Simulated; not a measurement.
# Sn2Er2Rh4, PBE: a self-consistent calculation at fixed positions

Program: an electronic-structure code (development build), plane waves with its own PAW datasets. The cell is a known structure type with other elements put in, then strained and with its atoms displaced. It was generated, and needn't be a real material.

## Input

Lengths are in Å, energies in eV and positions fractional. Keys for the starting density, mixing and convergence are left out.

```yaml
crystal:
  lattice:
    - [2.256199, 3.94952, -0.12612]
    - [-2.320214, 3.986479, -0.085944]
    - [-0.079844, -0.243319, 8.91448]
  atoms:
    - { symbol: Sn, position: [0.026057, 0.990054, 0.004398] }
    - { symbol: Sn, position: [0.02358, 0.985342, 0.499038] }
    - { symbol: Er, position: [0.339167, 0.362867, 0.249236] }
    - { symbol: Er, position: [0.630206, 0.683789, 0.727178] }
    - { symbol: Rh, position: [0.336705, 0.331917, 0.586851] }
    - { symbol: Rh, position: [0.684374, 0.643745, 0.079302] }
    - { symbol: Rh, position: [0.359695, 0.306791, 0.910603] }
    - { symbol: Rh, position: [0.659784, 0.68398, 0.396302] }
kpoints:
  mp_grid: { grid: [5, 5, 2], shift: [0.5, 0.0, 0.0] }
magnetization:
  spin_polarized: false
scf:
  occupations: { method: fermi_dirac }
  lower_state_search: "off"
hamiltonian:
  pseudopotentials: { kind: paw }
  xc: pbe
basis:
  ecutwfc: 420
```

## Result

- Free energy: -61836.5992 eV per cell, -7729.5749 eV per atom (its zero depends on the PAW datasets)
- Energy extrapolated to zero smearing: -61835.9589 eV per cell
- Valence electrons: 140
- k-points at the start of the run: 26
- Spin: not polarised

Electrons near each atom are the smooth valence density's integral over a sphere (radii in Å: Sn 1.40, Er 1.40, Rh 1.40). The spheres may overlap, only waves up to 11 Å⁻¹ are summed, and the values aren't ionic charges.

| Atom | Electrons |
|---|---|
| Sn 1 | 12.37 |
| Sn 2 | 12.38 |
| Er 3 | 20.05 |
| Er 4 | 20.05 |
| Rh 5 | 16.27 |
| Rh 6 | 16.25 |
| Rh 7 | 16.19 |
| Rh 8 | 16.25 |

Long-wave Fourier components of the smooth valence density, as its integral over the cell times exp(-iG·r), in electrons:

| h k l | d, Å | Re | Im |
|---|---|---|---|
| 0 0 1 | 8.904 | -1.66 | -1.18 |
| 0 0 2 | 4.452 | 9.74 | -3.76 |
| 0 1 0 | 3.992 | -22.2 | 2.80 |
| 1 1 0 | 3.963 | -17.9 | -0.67 |
| 1 0 0 | 3.934 | -27.9 | -3.36 |
| 1 1 -1 | 3.696 | -6.42 | 1.51 |
| 0 1 -1 | 3.658 | 3.44 | -8.57 |
| 1 0 -1 | 3.657 | 4.51 | 4.52 |
| 0 1 1 | 3.627 | -4.06 | 1.44 |
| 1 1 1 | 3.550 | 8.61 | -1.03 |
| 1 0 1 | 3.543 | -2.00 | -3.02 |
| 1 1 -2 | 3.043 | 20.2 | -1.10 |
| 1 0 -2 | 3.012 | 22.3 | 0.16 |
| 0 1 -2 | 2.989 | 20.4 | -6.09 |

This state isn't known to be the ground state.
